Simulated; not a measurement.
# Cu2Te4Ga2, a composed functional: a self-consistent calculation at fixed positions

Program: an electronic-structure code (development build), plane waves with its own PAW datasets. The cell is strained, with displaced atoms. It was generated, and needn't be a real material.

## Input

Lengths are in Å, energies in eV and positions fractional. Keys for the starting density, mixing and convergence are left out.

```yaml
crystal:
  lattice:
    - [-0.004373, 6.076296, 0.009343]
    - [6.064878, -0.004373, 0.15843]
    - [2.872853, 3.026679, -6.125482]
  atoms:
    - { symbol: Cu, position: [0.998066, 0.990748, 0.00567] }
    - { symbol: Cu, position: [0.730597, 0.254195, 0.515478] }
    - { symbol: Te, position: [0.363271, 0.365351, 0.732499] }
    - { symbol: Te, position: [0.621238, 0.114633, 0.244923] }
    - { symbol: Te, position: [0.861723, 0.86281, 0.74874] }
    - { symbol: Te, position: [0.130557, 0.633539, 0.254481] }
    - { symbol: Ga, position: [0.512485, 0.485891, 0.986325] }
    - { symbol: Ga, position: [0.253763, 0.758853, 0.506459] }
kpoints:
  mp_grid: { grid: [4, 3, 3], shift: [0.0, 0.5, 0.0] }
magnetization:
  spin_polarized: false
scf:
  occupations: { method: fermi_dirac, width: 0.076 }
  lower_state_search: "off"
hamiltonian:
  pseudopotentials: { kind: paw }
  xc: { exchange: { pbe: 0.33, slater: 0.67 }, correlation: lda }
basis:
  ecutwfc: 420
```

## Result

- Free energy: -48255.5867 eV per cell, -6031.9483 eV per atom (its zero depends on the PAW datasets)
- Energy extrapolated to zero smearing: -48255.5852 eV per cell
- Valence electrons: 128
- k-points at the start of the run: 19
- Spin: not polarised

Electrons near each atom are the smooth valence density's integral over a sphere (radii in Å: Cu 1.40, Te 1.40, Ga 1.40). The spheres may overlap, only waves up to 11 Å⁻¹ are summed, and the values aren't ionic charges.

| Atom | Electrons |
|---|---|
| Cu 1 | 18.47 |
| Cu 2 | 18.47 |
| Te 3 | 14.23 |
| Te 4 | 14.20 |
| Te 5 | 14.21 |
| Te 6 | 14.15 |
| Ga 7 | 11.98 |
| Ga 8 | 12.12 |

Long-wave Fourier components of the smooth valence density, as the integral over the cell of the density times exp(-iG·r), in electrons:

| h k l | d, Å | Re | Im |
|---|---|---|---|
| 0 0 1 | 6.203 | -1.53 | 2.44 |
| 0 1 0 | 5.558 | 7.19 | -4.77 |
| 1 0 0 | 5.464 | 3.07 | 6.56 |
| 1 0 1 | 5.450 | 6.82 | -4.48 |
| 0 1 1 | 5.337 | 9.67 | 3.66 |
| 1 -1 0 | 4.294 | 0.02 | -4.79 |
| 1 1 1 | 4.287 | 0.36 | -1.98 |
| 1 1 0 | 3.592 | 47.8 | 44.8 |
| 1 -1 1 | 3.588 | 49.7 | 41.8 |
| 0 1 -1 | 3.501 | 4.94 | 8.52 |
| 1 -1 -1 | 3.475 | 48.3 | -40.2 |
| 1 1 2 | 3.465 | 55.6 | -42.4 |
| 1 0 -1 | 3.424 | 9.90 | -2.25 |
| 1 0 2 | 3.414 | 5.54 | 6.41 |

This state isn't known to be the ground state.
